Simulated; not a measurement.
# EuGe2Si2, r2SCAN: a self-consistent calculation at fixed positions

Program: an electronic-structure code (development build), plane waves with its own PAW datasets. The cell is a known structure type with other elements put in, at an estimated volume. It was generated, and needn't be a real material.

## Input

Lengths are in Å, energies in eV and positions fractional. Keys for the starting density, mixing and convergence are left out.

```yaml
crystal:
  lattice:
    - [2.097315, 3.632655, 0.0]
    - [-2.097315, 3.632655, 0.0]
    - [0.0, 0.0, 7.286354]
  atoms:
    - { symbol: Eu, position: [0.0, 0.0, 0.0] }
    - { symbol: Ge, position: [0.33333, 0.33334, 0.2684] }
    - { symbol: Ge, position: [0.66667, 0.66666, 0.7316] }
    - { symbol: Si, position: [0.33333, 0.33334, 0.6383] }
    - { symbol: Si, position: [0.66667, 0.66666, 0.3617] }
kpoints:
  mp_grid: { grid: [5, 5, 3], shift: [0.0, 0.0, 0.0] }
magnetization:
  spin_polarized: false
scf:
  occupations: { method: gaussian, width: 0.0126 }
  lower_state_search: standard
hamiltonian:
  pseudopotentials: { kind: paw }
  xc: r2scan
basis:
  ecutwfc: 500
```

## Result

- Free energy: -18656.9061 eV per cell, -3731.3812 eV per atom (its zero depends on the PAW datasets)
- Energy extrapolated to zero smearing: -18656.9056 eV per cell
- Valence electrons: 53
- k-points at the start of the run: 38 (the crystal's symmetry wasn't imposed)
- Spin: not polarised

Electrons near each atom are the smooth valence density's integral over a sphere (radii in Å: Eu 1.40, Ge 1.40, Si 1.40). The spheres may overlap, only waves up to 11 Å⁻¹ are summed, and the values aren't ionic charges.

| Atom | Electrons |
|---|---|
| Eu 1 | 14.78 |
| Ge 2 | 13.13 |
| Ge 3 | 13.13 |
| Si 4 | 3.22 |
| Si 5 | 3.22 |

Long-wave Fourier components of the smooth valence density, as its integral over the cell times exp(-iG·r), in electrons:

| h k l | d, Å | Re | Im |
|---|---|---|---|
| 0 0 1 | 7.286 | 7.91 | 0.00 |
| 0 0 2 | 3.643 | -10.2 | 0.00 |
| 1 0 0 | 3.633 | -1.19 | 0.00 |
| 0 1 0 | 3.633 | -1.21 | 0.00 |
| 1 1 0 | 3.633 | -1.19 | 0.00 |
| 1 0 1 | 3.251 | -3.50 | 0.00 |
| 1 0 -1 | 3.251 | 28.0 | 0.00 |
| 0 1 1 | 3.251 | -3.50 | 0.00 |
| 0 1 -1 | 3.251 | 28.0 | 0.00 |
| 1 1 1 | 3.251 | 28.0 | 0.00 |
| 1 1 -1 | 3.251 | -3.50 | 0.00 |
| 1 0 2 | 2.572 | 19.4 | 0.00 |
| 1 0 -2 | 2.572 | 14.5 | 0.00 |
| 0 1 2 | 2.572 | 19.4 | 0.00 |

This state isn't known to be the ground state.
